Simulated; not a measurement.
# Nd2P4Ni4, PBE +U: a self-consistent calculation at fixed positions

Program: an electronic-structure code (development build), plane waves with its own PAW datasets. The cell is strained, with displaced atoms. It was generated, and needn't be a real material.

## Input

Lengths are in Å, energies in eV and positions fractional. Keys for the starting density, mixing and convergence are left out.

```yaml
crystal:
  lattice:
    - [-1.90554, 5.826201, 4.717307]
    - [3.919219, 0.003889, 0.040196]
    - [1.913318, 1.970534, -4.749649]
  atoms:
    - { symbol: Nd, position: [0.011224, 0.011462, 0.012937], spin: 3.0 }
    - { symbol: Nd, position: [0.495123, 0.985527, 0.506961], spin: -3.0 }
    - { symbol: P, position: [0.19101, 0.409256, 0.439052] }
    - { symbol: P, position: [0.687075, 0.33529, 0.947707] }
    - { symbol: P, position: [0.321243, 0.64356, 0.073535] }
    - { symbol: P, position: [0.782266, 0.596861, 0.55547] }
    - { symbol: Ni, position: [0.382545, 0.265961, 0.866909], spin: 2.0 }
    - { symbol: Ni, position: [0.889419, 0.290772, 0.396212], spin: -2.0 }
    - { symbol: Ni, position: [0.113082, 0.745646, 0.593294], spin: 2.0 }
    - { symbol: Ni, position: [0.606047, 0.724149, 0.105971], spin: -2.0 }
kpoints:
  mp_grid: { grid: [3, 5, 4], shift: [0.0, 0.0, 0.5] }
magnetization:
  spin_polarized: true
scf:
  occupations: { method: fermi_dirac }
hamiltonian:
  pseudopotentials: { kind: paw }
  xc: pbe
  hubbard:
    projectors: all-electron-ortho-atomic
    sites:
      - { species: Nd, l: f, u_eff: 7.15 }
      - { species: Ni, l: d, u_eff: 3.45 }
basis:
  ecutwfc: 420
```

## Result

- Free energy: -41044.6477 eV per cell, -4104.4648 eV per atom (its zero depends on the PAW datasets)
- Energy extrapolated to zero smearing: -41044.5984 eV per cell
- Valence electrons: 120
- k-points at the start of the run: 30
- Spin: collinear
- Total spin moment of the cell: about 0.0 μB

Electrons near each atom are the smooth valence density's integral over a sphere (radii in Å: Nd 1.40, P 1.39, Ni 1.38). The spheres may overlap, only waves up to 11 Å⁻¹ are summed, and the values aren't ionic charges. The spin moments are the program's own, from other spheres that don't overlap.

| Atom | Electrons | Spin moment, μB |
|---|---|---|
| Nd 1 | 11.57 | 2.99 |
| Nd 2 | 11.64 | -2.98 |
| P 3 | 5.24 | 0.00 |
| P 4 | 5.01 | 0.00 |
| P 5 | 5.04 | 0.00 |
| P 6 | 4.98 | 0.00 |
| Ni 7 | 18.24 | 0.01 |
| Ni 8 | 18.21 | -0.01 |
| Ni 9 | 18.17 | -0.01 |
| Ni 10 | 18.38 | 0.01 |

Long-wave Fourier components of the smooth valence density, as its integral over the cell times exp(-iG·r), in electrons:

| h k l | d, Å | Re | Im |
|---|---|---|---|
| 1 0 0 | 7.194 | -1.09 | -2.07 |
| 0 0 1 | 4.942 | -2.93 | 0.22 |
| 1 0 -1 | 4.761 | -43.5 | 3.77 |
| 0 1 0 | 3.650 | 1.05 | 0.42 |
| 1 0 1 | 3.618 | -1.40 | -1.93 |
| 1 -1 -1 | 3.598 | 18.0 | 0.67 |
| 2 0 0 | 3.597 | 18.3 | -0.88 |
| 1 -1 0 | 3.454 | -1.16 | -1.36 |
| 0 1 1 | 3.438 | 5.12 | 1.50 |
| 2 0 -1 | 3.411 | 2.89 | 0.07 |
| 1 1 0 | 3.087 | 0.48 | -4.62 |
| 2 -1 -1 | 3.036 | 2.41 | 1.57 |
| 1 1 1 | 2.767 | -32.5 | -2.40 |
| 2 -1 0 | 2.761 | -35.2 | -4.03 |

This state isn't known to be the ground state. An open f shell has many self-consistent states, and a run often ends in a higher one.
